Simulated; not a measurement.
# RbO3Cl, PBE: a self-consistent calculation at fixed positions

Program: an electronic-structure code (development build), plane waves with its own PAW datasets. The cell matches entry 1524107 of the Crystallography Open Database, at 1.015 times its volume per atom.

## Input

Lengths are in Å, energies in eV and positions fractional. Keys for the starting density, mixing and convergence are left out.

```yaml
crystal:
  lattice:
    - [3.061123, 1.767341, 2.737856]
    - [-3.061123, 1.767341, 2.737856]
    - [0.0, -3.534682, 2.737856]
  atoms:
    - { symbol: Rb, position: [0.0, 0.0, 0.0] }
    - { symbol: O, position: [0.5277, 0.1389, 0.5277] }
    - { symbol: O, position: [0.5277, 0.5277, 0.1389] }
    - { symbol: O, position: [0.1389, 0.5277, 0.5277] }
    - { symbol: Cl, position: [0.4668, 0.4668, 0.4668] }
kpoints:
  mp_grid: { grid: [4, 4, 4], shift: [0.0, 0.0, 0.0] }
magnetization:
  spin_polarized: false
scf:
  occupations: { method: fermi_dirac, width: 0.1159 }
  lower_state_search: "off"
hamiltonian:
  pseudopotentials: { kind: paw }
  xc: pbe
basis:
  ecutwfc: 420
```

## Result

- Free energy: -6045.2459 eV per cell, -1209.0492 eV per atom (its zero depends on the PAW datasets)
- Energy extrapolated to zero smearing: -6045.2459 eV per cell
- Valence electrons: 34
- k-points at the start of the run: 13
- Spin: not polarised

Electrons near each atom are the smooth valence density's integral over a sphere (radii in Å: Rb 1.40, O 0.95, Cl 1.28). The spheres may overlap, only waves up to 11 Å⁻¹ are summed, and the values aren't ionic charges.

| Atom | Electrons |
|---|---|
| Rb 1 | 7.44 |
| O 2 | 5.89 |
| O 3 | 5.89 |
| O 4 | 5.89 |
| Cl 5 | 9.10 |

Long-wave Fourier components of the smooth valence density, as its integral over the cell times exp(-iG·r), in electrons:

| h k l | d, Å | Re | Im |
|---|---|---|---|
| 0 1 0 | 4.455 | -5.59 | -3.14 |
| 1 0 0 | 4.455 | -5.59 | -3.14 |
| 0 0 1 | 4.455 | -5.59 | -3.14 |
| 1 1 0 | 3.247 | 7.51 | 7.79 |
| 0 1 1 | 3.247 | 7.51 | 7.79 |
| 1 0 1 | 3.247 | 7.51 | 7.79 |
| 0 1 -1 | 3.061 | 5.07 | 0.00 |
| 1 0 -1 | 3.061 | 5.07 | 0.00 |
| 1 -1 0 | 3.061 | 5.07 | 0.00 |
| 1 1 1 | 2.738 | 5.71 | -13.2 |
| 1 1 -1 | 2.523 | 9.26 | -4.45 |
| 1 -1 1 | 2.523 | 9.26 | -4.45 |
| 1 -1 -1 | 2.523 | 9.26 | 4.45 |
| 0 2 0 | 2.227 | 9.98 | -5.20 |

This state isn't known to be the ground state.
